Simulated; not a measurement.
# Si4O8, r2SCAN: a self-consistent calculation at fixed positions

Program: an electronic-structure code (development build), plane waves with its own PAW datasets. The cell matches entry 9006288 of the Crystallography Open Database, at 1.040 times its volume per atom.

## Input

Lengths are in Å, energies in eV and positions fractional. Keys for the starting density, mixing and convergence are left out.

```yaml
crystal:
  lattice:
    - [4.99764104, 0.0, 0.0]
    - [0.0, 4.99764104, 0.0]
    - [0.0, 0.0, 6.54934227]
  atoms:
    - { symbol: Si, position: [0.8177, 0.81771, 0.5] }
    - { symbol: Si, position: [0.68229, 0.3177, 0.25] }
    - { symbol: Si, position: [0.1823, 0.18229, 0.0] }
    - { symbol: Si, position: [0.31771, 0.6823, 0.75] }
    - { symbol: O, position: [0.26834, 0.36457, 0.80193] }
    - { symbol: O, position: [0.13543, 0.76834, 0.55193] }
    - { symbol: O, position: [0.73166, 0.63543, 0.30193] }
    - { symbol: O, position: [0.86457, 0.23166, 0.05193] }
    - { symbol: O, position: [0.76834, 0.13543, 0.44807] }
    - { symbol: O, position: [0.63543, 0.73166, 0.69807] }
    - { symbol: O, position: [0.23166, 0.86457, 0.94807] }
    - { symbol: O, position: [0.36457, 0.26834, 0.19807] }
kpoints:
  mp_grid: { grid: [4, 4, 3], shift: [0.5, 0.5, 0.0] }
magnetization:
  spin_polarized: false
scf:
  occupations: { method: fermi_dirac }
  lower_state_search: "off"
hamiltonian:
  pseudopotentials: { kind: paw }
  xc: r2scan
basis:
  ecutwfc: 500
```

## Result

- Free energy: -7119.9941 eV per cell, -593.3328 eV per atom (its zero depends on the PAW datasets)
- Energy extrapolated to zero smearing: -7119.9941 eV per cell
- Valence electrons: 64
- k-points at the start of the run: 6
- Spin: not polarised

Electrons near each atom are the smooth valence density's integral over a sphere (radii in Å: Si 1.40, O 0.95). The spheres may overlap, only waves up to 11 Å⁻¹ are summed, and the values aren't ionic charges.

| Atom | Electrons |
|---|---|
| Si 1 | 6.85 |
| Si 2 | 6.85 |
| Si 3 | 6.85 |
| Si 4 | 6.85 |
| O 5 | 5.97 |
| O 6 | 5.97 |
| O 7 | 5.97 |
| O 8 | 5.97 |
| O 9 | 5.97 |
| O 10 | 5.97 |
| O 11 | 5.97 |
| O 12 | 5.97 |

Long-wave Fourier components of the smooth valence density, as its integral over the cell times exp(-iG·r), in electrons:

| h k l | d, Å | Re | Im |
|---|---|---|---|
| 0 1 1 | 3.973 | -11.0 | -11.0 |
| 0 1 -1 | 3.973 | 11.0 | -11.0 |
| 1 0 1 | 3.973 | 11.0 | -11.0 |
| 1 0 -1 | 3.973 | -11.0 | -11.0 |
| 1 1 0 | 3.534 | 3.76 | 0.00 |
| 1 -1 0 | 3.534 | 3.76 | 0.00 |
| 1 1 1 | 3.110 | 0.00 | -6.91 |
| 1 1 -1 | 3.110 | 0.00 | -6.91 |
| 1 -1 1 | 3.110 | -6.91 | 0.00 |
| 1 -1 -1 | 3.110 | 6.91 | 0.00 |
| 0 1 2 | 2.739 | 11.7 | 0.00 |
| 0 1 -2 | 2.739 | 11.7 | 0.00 |
| 1 0 2 | 2.739 | 11.7 | 0.00 |
| 1 0 -2 | 2.739 | 11.7 | 0.00 |

This state isn't known to be the ground state.
